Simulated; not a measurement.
# Gd3Pd7As4, PBE: a self-consistent calculation at fixed positions

Program: an electronic-structure code (development build), plane waves with its own PAW datasets. The cell is a known structure type with other elements put in, then strained and with its atoms displaced. It was generated, and needn't be a real material.

## Input

Lengths are in Å, energies in eV and positions fractional. Keys for the starting density, mixing and convergence are left out.

```yaml
crystal:
  lattice:
    - [-0.003751, 4.088884, 0.051085]
    - [7.823358, -2.051641, -0.024678]
    - [-2.220165, 1.949309, -7.744181]
  atoms:
    - { symbol: Gd, position: [0.69335, 0.688147, 0.316906] }
    - { symbol: Gd, position: [0.307981, 0.316969, 0.690426] }
    - { symbol: Gd, position: [0.001266, 0.997516, 0.001919] }
    - { symbol: Pd, position: [0.501185, 0.275006, 0.259757] }
    - { symbol: Pd, position: [0.483441, 0.711633, 0.735881] }
    - { symbol: Pd, position: [0.280576, 0.978093, 0.36492] }
    - { symbol: Pd, position: [0.701846, 0.021971, 0.637605] }
    - { symbol: Pd, position: [0.164597, 0.410317, 0.081915] }
    - { symbol: Pd, position: [0.844043, 0.581524, 0.905741] }
    - { symbol: Pd, position: [0.995705, 0.491468, 0.484196] }
    - { symbol: As, position: [0.333826, 0.74608, 0.058273] }
    - { symbol: As, position: [0.659649, 0.252814, 0.926488] }
    - { symbol: As, position: [0.123845, 0.828294, 0.604555] }
    - { symbol: As, position: [0.903211, 0.190887, 0.392562] }
kpoints:
  mp_grid: { grid: [5, 3, 3], shift: [0.5, 0.0, 0.5] }
magnetization:
  spin_polarized: false
scf:
  occupations: { method: fermi_dirac, width: 0.0867 }
  lower_state_search: "off"
hamiltonian:
  pseudopotentials: { kind: paw }
  xc: pbe
basis:
  ecutwfc: 420
```

## Result

- Free energy: -96221.4565 eV per cell, -6872.9612 eV per atom (its zero depends on the PAW datasets)
- Energy extrapolated to zero smearing: -96220.3509 eV per cell
- Valence electrons: 240
- k-points at the start of the run: 23
- Spin: not polarised

Electrons near each atom are the smooth valence density's integral over a sphere (radii in Å: Gd 1.40, Pd 1.40, As 1.40). The spheres may overlap, only waves up to 11 Å⁻¹ are summed, and the values aren't ionic charges.

| Atom | Electrons |
|---|---|
| Gd 1 | 15.89 |
| Gd 2 | 15.93 |
| Gd 3 | 15.88 |
| Pd 4 | 17.46 |
| Pd 5 | 17.41 |
| Pd 6 | 17.49 |
| Pd 7 | 17.51 |
| Pd 8 | 17.40 |
| Pd 9 | 17.42 |
| Pd 10 | 17.47 |
| As 11 | 14.34 |
| As 12 | 14.37 |
| As 13 | 14.39 |
| As 14 | 14.54 |

Long-wave Fourier components of the smooth valence density, as its integral over the cell times exp(-iG·r), in electrons:

| h k l | d, Å | Re | Im |
|---|---|---|---|
| 0 0 1 | 7.768 | -5.35 | 0.71 |
| 0 1 0 | 7.521 | -4.44 | -2.16 |
| 0 1 -1 | 6.344 | -2.20 | 0.53 |
| 0 1 1 | 4.786 | -30.7 | -0.55 |
| 0 1 -2 | 3.917 | -9.48 | 6.18 |
| 1 0 0 | 3.906 | 3.77 | -3.59 |
| 0 0 2 | 3.884 | 10.7 | 5.11 |
| 1 -1 1 | 3.876 | -4.84 | -1.79 |
| 0 2 -1 | 3.821 | -9.02 | -2.64 |
| 1 -1 0 | 3.788 | -8.44 | -0.33 |
| 0 2 0 | 3.760 | -14.8 | 2.60 |
| 1 0 1 | 3.731 | -11.4 | -4.05 |
| 1 0 -1 | 3.289 | 3.59 | 2.65 |
| 1 -1 2 | 3.218 | 5.30 | -0.90 |

This state isn't known to be the ground state.
